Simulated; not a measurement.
# S4As4Ni4, a composed functional: a self-consistent calculation at fixed positions

Program: an electronic-structure code (development build), plane waves with its own PAW datasets. The cell is strained, with displaced atoms. It was generated, and needn't be a real material.

## Input

Lengths are in Å, energies in eV and positions fractional. Keys for the starting density, mixing and convergence are left out.

```yaml
crystal:
  lattice:
    - [5.685046, -0.024536, 0.070258]
    - [-0.024536, 5.663131, -0.022531]
    - [0.070258, -0.022531, 5.636414]
  atoms:
    - { symbol: S, position: [0.627423, 0.654573, 0.630697] }
    - { symbol: S, position: [0.84011, 0.366421, 0.11844] }
    - { symbol: S, position: [0.140172, 0.892719, 0.361202] }
    - { symbol: S, position: [0.340209, 0.139409, 0.858358] }
    - { symbol: As, position: [0.40092, 0.40736, 0.434776] }
    - { symbol: As, position: [0.082593, 0.557753, 0.903075] }
    - { symbol: As, position: [0.908912, 0.089523, 0.61286] }
    - { symbol: As, position: [0.598129, 0.900906, 0.101422] }
    - { symbol: Ni, position: [0.007267, 0.99091, 0.970991] }
    - { symbol: Ni, position: [0.479416, 0.001183, 0.510991] }
    - { symbol: Ni, position: [0.506705, 0.516887, 0.009086] }
    - { symbol: Ni, position: [0.99351, 0.521333, 0.468817] }
kpoints:
  mp_grid: { grid: [3, 3, 3], shift: [0.5, 0.5, 0.0] }
magnetization:
  spin_polarized: false
scf:
  occupations: { method: gaussian, width: 0.1261 }
  lower_state_search: "off"
hamiltonian:
  pseudopotentials: { kind: paw }
  xc: { exchange: b88, correlation: pbe }
basis:
  ecutwfc: 420
```

## Result

- Free energy: -46482.5175 eV per cell, -3873.5431 eV per atom (its zero depends on the PAW datasets)
- Energy extrapolated to zero smearing: -46482.4943 eV per cell
- Valence electrons: 156
- k-points at the start of the run: 14
- Spin: not polarised

Electrons near each atom are the smooth valence density's integral over a sphere (radii in Å: S 1.32, As 1.40, Ni 1.38). The spheres may overlap, only waves up to 11 Å⁻¹ are summed, and the values aren't ionic charges.

| Atom | Electrons |
|---|---|
| S 1 | 5.55 |
| S 2 | 5.65 |
| S 3 | 5.56 |
| S 4 | 5.54 |
| As 5 | 14.19 |
| As 6 | 14.25 |
| As 7 | 14.27 |
| As 8 | 14.08 |
| Ni 9 | 18.13 |
| Ni 10 | 18.13 |
| Ni 11 | 17.98 |
| Ni 12 | 17.80 |

Long-wave Fourier components of the smooth valence density, as the integral over the cell of the density times exp(-iG·r), in electrons:

| h k l | d, Å | Re | Im |
|---|---|---|---|
| 1 0 0 | 5.684 | 0.90 | -1.24 |
| 0 1 0 | 5.663 | -0.36 | 2.59 |
| 0 0 1 | 5.635 | -0.44 | 3.28 |
| 1 0 1 | 4.052 | 3.60 | 18.6 |
| 1 -1 0 | 4.029 | 2.68 | 11.4 |
| 0 1 -1 | 4.010 | -4.56 | 6.89 |
| 1 1 0 | 3.995 | -2.99 | 9.01 |
| 0 1 1 | 3.979 | 2.16 | 18.5 |
| 1 0 -1 | 3.953 | 0.94 | -10.9 |
| 1 -1 1 | 3.314 | 26.0 | 8.03 |
| 1 1 1 | 3.277 | 27.0 | 1.93 |
| 1 -1 -1 | 3.242 | 29.5 | 1.98 |
| 1 1 -1 | 3.241 | 28.2 | -9.89 |
| 2 0 0 | 2.842 | 65.1 | 2.26 |

This state isn't known to be the ground state. Spin polarisation was switched off, and a magnetic state may lie much lower.
